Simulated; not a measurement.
# Ti2As4, PBEsol: a self-consistent calculation at fixed positions

Program: an electronic-structure code (development build), plane waves with its own PAW datasets. The cell is a known structure type with other elements put in, at an estimated volume. It was generated, and needn't be a real material.

## Input

Lengths are in Å, energies in eV and positions fractional. Keys for the starting density, mixing and convergence are left out.

```yaml
crystal:
  lattice:
    - [0.0, 3.284456, 0.0]
    - [4.512145, -1.642228, 0.0]
    - [-0.747034, 1.642228, -6.695641]
  atoms:
    - { symbol: Ti, position: [0.8452, 0.3922, 0.7018] }
    - { symbol: Ti, position: [0.1548, 0.6078, 0.2982] }
    - { symbol: As, position: [0.1665, 0.2568, 0.9688] }
    - { symbol: As, position: [0.8785, 0.7432, 0.0312] }
    - { symbol: As, position: [0.5933, 0.8021, 0.6067] }
    - { symbol: As, position: [0.3979, 0.1979, 0.3933] }
kpoints:
  mp_grid: { grid: [6, 4, 3], shift: [0.0, 0.5, 0.5] }
magnetization:
  spin_polarized: false
scf:
  occupations: { method: fermi_dirac, width: 0.0145 }
  lower_state_search: "off"
hamiltonian:
  pseudopotentials: { kind: paw }
  xc: pbesol
basis:
  ecutwfc: 420
```

## Result

- Free energy: -24203.3494 eV per cell, -4033.8916 eV per atom (its zero depends on the PAW datasets)
- Energy extrapolated to zero smearing: -24203.3476 eV per cell
- Valence electrons: 84
- k-points at the start of the run: 36
- Spin: not polarised

Electrons near each atom are the smooth valence density's integral over a sphere (radii in Å: Ti 1.40, As 1.40). The spheres may overlap, only waves up to 11 Å⁻¹ are summed, and the values aren't ionic charges.

| Atom | Electrons |
|---|---|
| Ti 1 | 11.21 |
| Ti 2 | 11.21 |
| As 3 | 14.28 |
| As 4 | 14.28 |
| As 5 | 14.18 |
| As 6 | 14.18 |

Long-wave Fourier components of the smooth valence density, as its integral over the cell times exp(-iG·r), in electrons:

| h k l | d, Å | Re | Im |
|---|---|---|---|
| 0 0 1 | 6.696 | -1.01 | 0.00 |
| 0 1 0 | 4.484 | -7.76 | 0.00 |
| 0 1 -1 | 3.933 | -4.09 | 0.00 |
| 0 1 1 | 3.548 | -1.55 | 0.00 |
| 0 0 2 | 3.348 | 11.6 | 0.00 |
| 1 0 0 | 3.031 | 4.12 | -2.22 |
| 1 -1 1 | 3.031 | 4.12 | -2.22 |
| 1 0 1 | 2.981 | 6.75 | -1.99 |
| 1 -1 0 | 2.981 | 6.75 | -1.98 |
| 0 1 -2 | 2.838 | -10.7 | 0.00 |
| 1 0 -1 | 2.584 | 34.0 | -0.63 |
| 1 -1 2 | 2.584 | 34.0 | -0.63 |
| 0 1 2 | 2.550 | 27.5 | 0.00 |
| 1 0 2 | 2.493 | 21.8 | -1.99 |

This state isn't known to be the ground state.
